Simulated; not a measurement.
# O8Ta2Lu2, PBEsol with spin-orbit coupling: a self-consistent calculation at fixed positions

Program: an electronic-structure code (development build), plane waves with its own PAW datasets. The cell is strained, with displaced atoms. It was generated, and needn't be a real material.

## Input

Lengths are in Å, energies in eV and positions fractional. Keys for the starting density, mixing and convergence are left out.

```yaml
crystal:
  lattice:
    - [5.217483, -0.009595, -0.008291]
    - [-0.009932, 5.39817, 0.008023]
    - [-0.54181, 0.008427, 5.005184]
  atoms:
    - { symbol: O, position: [0.103094, 0.081691, 0.261031] }
    - { symbol: O, position: [0.402888, 0.086179, 0.746871] }
    - { symbol: O, position: [0.903249, 0.919297, 0.748006] }
    - { symbol: O, position: [0.600253, 0.916403, 0.253544] }
    - { symbol: O, position: [0.507036, 0.437709, 0.264116] }
    - { symbol: O, position: [0.996791, 0.428906, 0.733723] }
    - { symbol: O, position: [0.504154, 0.56454, 0.727985] }
    - { symbol: O, position: [0.003223, 0.573124, 0.268703] }
    - { symbol: Ta, position: [0.247833, 0.298746, 0.004338] }
    - { symbol: Ta, position: [0.741627, 0.693015, 0.002321] }
    - { symbol: Lu, position: [0.252479, 0.770363, 0.492911] }
    - { symbol: Lu, position: [0.754837, 0.235579, 0.502262] }
kpoints:
  mp_grid: { grid: [4, 4, 4], shift: [0.5, 0.0, 0.5] }
magnetization:
  noncollinear: true
  spin_orbit: true
scf:
  occupations: { method: fermi_dirac, width: 0.0144 }
hamiltonian:
  pseudopotentials: { kind: paw_fr }
  xc: pbesol
basis:
  ecutwfc: 420
```

## Result

- Free energy: -53415.4398 eV per cell, -4451.2866 eV per atom (its zero depends on the PAW datasets)
- Energy extrapolated to zero smearing: -53415.4398 eV per cell
- Valence electrons: 124
- k-points at the start of the run: 32
- Spin: spinor wavefunctions, with every site's spin moment under 0.01 μB

Electrons near each atom are the smooth valence density's integral over a sphere (radii in Å: O 0.95, Ta 1.40, Lu 1.40). The spheres may overlap, only waves up to 11 Å⁻¹ are summed, and the values aren't ionic charges.

| Atom | Electrons |
|---|---|
| O 1 | 5.73 |
| O 2 | 5.69 |
| O 3 | 5.68 |
| O 4 | 5.71 |
| O 5 | 5.84 |
| O 6 | 5.86 |
| O 7 | 5.85 |
| O 8 | 5.85 |
| Ta 9 | 11.74 |
| Ta 10 | 11.79 |
| Lu 11 | 23.47 |
| Lu 12 | 23.49 |

Long-wave Fourier components of the smooth valence density, as the integral over the cell of the density times exp(-iG·r), in electrons:

| h k l | d, Å | Re | Im |
|---|---|---|---|
| 0 1 0 | 5.398 | -2.53 | -0.22 |
| 1 0 0 | 5.186 | -0.10 | 0.29 |
| 0 0 1 | 5.004 | -26.4 | -1.02 |
| 1 0 -1 | 3.815 | 0.69 | -0.02 |
| 1 -1 0 | 3.746 | -16.9 | -0.21 |
| 1 1 0 | 3.734 | 17.7 | -2.70 |
| 0 1 1 | 3.675 | -5.96 | -0.01 |
| 0 1 -1 | 3.664 | -9.39 | -0.07 |
| 1 0 1 | 3.419 | -2.02 | 0.23 |
| 1 -1 -1 | 3.123 | 47.7 | -0.41 |
| 1 1 -1 | 3.109 | -47.4 | 1.32 |
| 1 -1 1 | 2.889 | 44.6 | 0.26 |
| 1 1 1 | 2.888 | -45.0 | 0.76 |
| 0 2 0 | 2.699 | -21.1 | 0.47 |

This state isn't known to be the ground state.
